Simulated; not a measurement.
# C4S8, PBE: a self-consistent calculation at fixed positions

Program: an electronic-structure code (development build), plane waves with its own PAW datasets. The cell is strained, with displaced atoms. It was generated, and needn't be a real material.

## Input

Lengths are in Å, energies in eV and positions fractional. Keys for the starting density, mixing and convergence are left out.

```yaml
crystal:
  lattice:
    - [6.166289, 5.47993, -0.03899]
    - [3.096143, -2.754633, 0.006872]
    - [0.017475, 0.041189, -8.510417]
  atoms:
    - { symbol: C, position: [0.004716, 0.011552, 0.995632] }
    - { symbol: C, position: [0.501828, 0.95708, 0.0075] }
    - { symbol: C, position: [0.256125, 0.440295, 0.496512] }
    - { symbol: C, position: [0.744078, 0.550063, 0.497618] }
    - { symbol: S, position: [0.106988, 0.803643, 0.872285] }
    - { symbol: S, position: [0.617224, 0.778817, 0.885877] }
    - { symbol: S, position: [0.138649, 0.706918, 0.37789] }
    - { symbol: S, position: [0.633856, 0.716707, 0.369021] }
    - { symbol: S, position: [0.414208, 0.233504, 0.12555] }
    - { symbol: S, position: [0.885214, 0.235647, 0.131353] }
    - { symbol: S, position: [0.35407, 0.234475, 0.623601] }
    - { symbol: S, position: [0.854548, 0.238785, 0.612638] }
kpoints:
  mp_grid: { grid: [3, 5, 2], shift: [0.5, 0.0, 0.5] }
magnetization:
  spin_polarized: false
scf:
  occupations: { method: fermi_dirac }
  lower_state_search: "off"
hamiltonian:
  pseudopotentials: { kind: paw }
  xc: pbe
basis:
  ecutwfc: 420
```

## Result

- Free energy: -8214.0770 eV per cell, -684.5064 eV per atom (its zero depends on the PAW datasets)
- Energy extrapolated to zero smearing: -8214.0770 eV per cell
- Valence electrons: 64
- k-points at the start of the run: 15
- Spin: not polarised

Electrons near each atom are the smooth valence density's integral over a sphere (radii in Å: C 1.06, S 1.32). The spheres may overlap, only waves up to 11 Å⁻¹ are summed, and the values aren't ionic charges.

| Atom | Electrons |
|---|---|
| C 1 | 4.07 |
| C 2 | 4.25 |
| C 3 | 4.03 |
| C 4 | 3.97 |
| S 5 | 5.71 |
| S 6 | 5.73 |
| S 7 | 5.36 |
| S 8 | 5.68 |
| S 9 | 5.56 |
| S 10 | 5.39 |
| S 11 | 5.68 |
| S 12 | 5.26 |

Long-wave Fourier components of the smooth valence density, as its integral over the cell times exp(-iG·r), in electrons:

| h k l | d, Å | Re | Im |
|---|---|---|---|
| 0 0 1 | 8.510 | -0.22 | -1.03 |
| 1 0 0 | 8.193 | -0.66 | 0.87 |
| 1 0 1 | 5.932 | 0.27 | 1.69 |
| 1 0 -1 | 5.873 | -1.29 | -0.14 |
| 0 0 2 | 4.255 | 12.7 | 0.03 |
| 0 1 0 | 4.116 | 1.74 | -0.27 |
| 2 0 0 | 4.096 | 0.51 | -0.77 |
| 1 1 0 | 3.863 | -1.11 | -0.92 |
| 1 0 2 | 3.792 | 0.09 | 1.16 |
| 1 0 -2 | 3.761 | -0.77 | -0.58 |
| 0 1 -1 | 3.712 | 12.9 | -1.13 |
| 2 0 1 | 3.705 | 15.0 | -1.89 |
| 0 1 1 | 3.699 | 12.7 | 3.32 |
| 2 0 -1 | 3.677 | 14.9 | 0.30 |

This state isn't known to be the ground state.
